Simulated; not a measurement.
# Cu2CaCl2, PBE: a self-consistent calculation at fixed positions

Program: an electronic-structure code (development build), plane waves with its own PAW datasets. The cell is a known structure type with other elements put in, at an estimated volume. It was generated, and needn't be a real material.

## Input

Lengths are in Å, energies in eV and positions fractional. Keys for the starting density, mixing and convergence are left out.

```yaml
crystal:
  lattice:
    - [2.048841, 3.548696, 0.0]
    - [-2.048841, 3.548696, 0.0]
    - [0.0, 0.0, 6.784055]
  atoms:
    - { symbol: Cu, position: [0.3333, 0.3334, 0.37649] }
    - { symbol: Cu, position: [0.6667, 0.6666, 0.62351] }
    - { symbol: Ca, position: [0.0, 0.0, 0.0] }
    - { symbol: Cl, position: [0.3333, 0.3334, 0.7463] }
    - { symbol: Cl, position: [0.6667, 0.6666, 0.2537] }
kpoints:
  mp_grid: { grid: [5, 5, 3], shift: [0.0, 0.0, 0.5] }
magnetization:
  spin_polarized: false
scf:
  occupations: { method: fermi_dirac, width: 0.0274 }
  lower_state_search: "off"
hamiltonian:
  pseudopotentials: { kind: paw }
  xc: pbe
basis:
  ecutwfc: 420
```

## Result

- Free energy: -17227.2598 eV per cell, -3445.4520 eV per atom (its zero depends on the PAW datasets)
- Energy extrapolated to zero smearing: -17227.2546 eV per cell
- Valence electrons: 62
- k-points at the start of the run: 24
- Spin: not polarised

Electrons near each atom are the smooth valence density's integral over a sphere (radii in Å: Cu 1.40, Ca 1.40, Cl 1.28). The spheres may overlap, only waves up to 11 Å⁻¹ are summed, and the values aren't ionic charges.

| Atom | Electrons |
|---|---|
| Cu 1 | 18.35 |
| Cu 2 | 18.35 |
| Ca 3 | 8.43 |
| Cl 4 | 6.30 |
| Cl 5 | 6.30 |

Long-wave Fourier components of the smooth valence density, as its integral over the cell times exp(-iG·r), in electrons:

| h k l | d, Å | Re | Im |
|---|---|---|---|
| 0 0 1 | 6.784 | -17.3 | 0.00 |
| 0 1 0 | 3.549 | -13.5 | 0.00 |
| 1 0 0 | 3.549 | -13.4 | 0.00 |
| 1 1 0 | 3.549 | -13.4 | 0.00 |
| 0 0 2 | 3.392 | -1.39 | 0.00 |
| 0 1 1 | 3.144 | 4.75 | 0.00 |
| 0 1 -1 | 3.144 | 28.1 | 0.00 |
| 1 0 1 | 3.144 | 4.74 | 0.00 |
| 1 0 -1 | 3.144 | 28.1 | 0.00 |
| 1 1 1 | 3.144 | 28.1 | 0.00 |
| 1 1 -1 | 3.144 | 4.74 | 0.00 |
| 0 1 2 | 2.452 | 29.5 | 0.00 |
| 0 1 -2 | 2.452 | -15.7 | 0.00 |
| 1 0 2 | 2.452 | 29.5 | 0.00 |

This state isn't known to be the ground state.
